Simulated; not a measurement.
# BaS6, a composed functional: a self-consistent calculation at fixed positions

Program: an electronic-structure code (development build), plane waves with its own PAW datasets. The system is an isolated atom, molecule or cluster in a periodic box.

## Input

Lengths are in Å, energies in eV and positions fractional. Keys for the starting density, mixing and convergence are left out.

```yaml
crystal:
  lattice:
    - [16.496008, 0.0, 0.0]
    - [0.0, 16.496008, 0.0]
    - [0.0, 0.0, 16.496008]
  atoms:
    - { symbol: Ba, position: [0.5, 0.5, 0.5] }
    - { symbol: S, position: [0.680309699, 0.5, 0.5] }
    - { symbol: S, position: [0.5, 0.680309699, 0.5] }
    - { symbol: S, position: [0.319690301, 0.5, 0.5] }
    - { symbol: S, position: [0.5, 0.319690301, 0.5] }
    - { symbol: S, position: [0.5, 0.5, 0.680309699] }
    - { symbol: S, position: [0.5, 0.5, 0.319690301] }
kpoints:
  mp_grid: { grid: [1, 1, 1], shift: [0, 0, 0] }
magnetization:
  spin_polarized: false
scf:
  occupations: { method: fermi_dirac }
hamiltonian:
  pseudopotentials: { kind: paw }
  xc:
    exchange: hjs_pbesol
    correlation: pbesol
    exx: { coeff: 0.259, omega: 0.195 }
basis:
  ecutwfc: 420
```

## Result

- Free energy: -11217.3791 eV per cell, -1602.4827 eV per atom (its zero depends on the PAW datasets)
- Valence electrons: 46
- k-points at the start of the run: 1
- Spin: not polarised

Electrons near each atom are the smooth valence density's integral over a sphere (radii in Å: Ba 1.40, S 1.32). The spheres may overlap, only waves up to 11 Å⁻¹ are summed, and the values aren't ionic charges.

| Atom | Electrons |
|---|---|
| Ba 1 | 7.42 |
| S 2 | 4.77 |
| S 3 | 4.77 |
| S 4 | 4.77 |
| S 5 | 4.77 |
| S 6 | 4.77 |
| S 7 | 4.77 |

Long-wave Fourier components of the smooth valence density, as its integral over the cell times exp(-iG·r), in electrons:

| h k l | d, Å | Re | Im |
|---|---|---|---|
| 0 0 1 | 16.496 | -37.8 | 0.00 |
| 0 1 0 | 16.496 | -37.8 | 0.00 |
| 1 0 0 | 16.496 | -37.8 | 0.00 |
| 0 1 1 | 11.664 | 30.0 | 0.00 |
| 0 1 -1 | 11.664 | 30.0 | 0.00 |
| 1 0 1 | 11.664 | 30.0 | 0.00 |
| 1 0 -1 | 11.664 | 30.0 | 0.00 |
| 1 1 0 | 11.664 | 30.0 | 0.00 |
| 1 -1 0 | 11.664 | 30.0 | 0.00 |
| 1 1 1 | 9.524 | -22.7 | 0.00 |
| 1 1 -1 | 9.524 | -22.7 | 0.00 |
| 1 -1 1 | 9.524 | -22.7 | 0.00 |
| 1 -1 -1 | 9.524 | -22.7 | 0.00 |
| 0 0 2 | 8.248 | 22.9 | 0.00 |

This state isn't known to be the ground state.
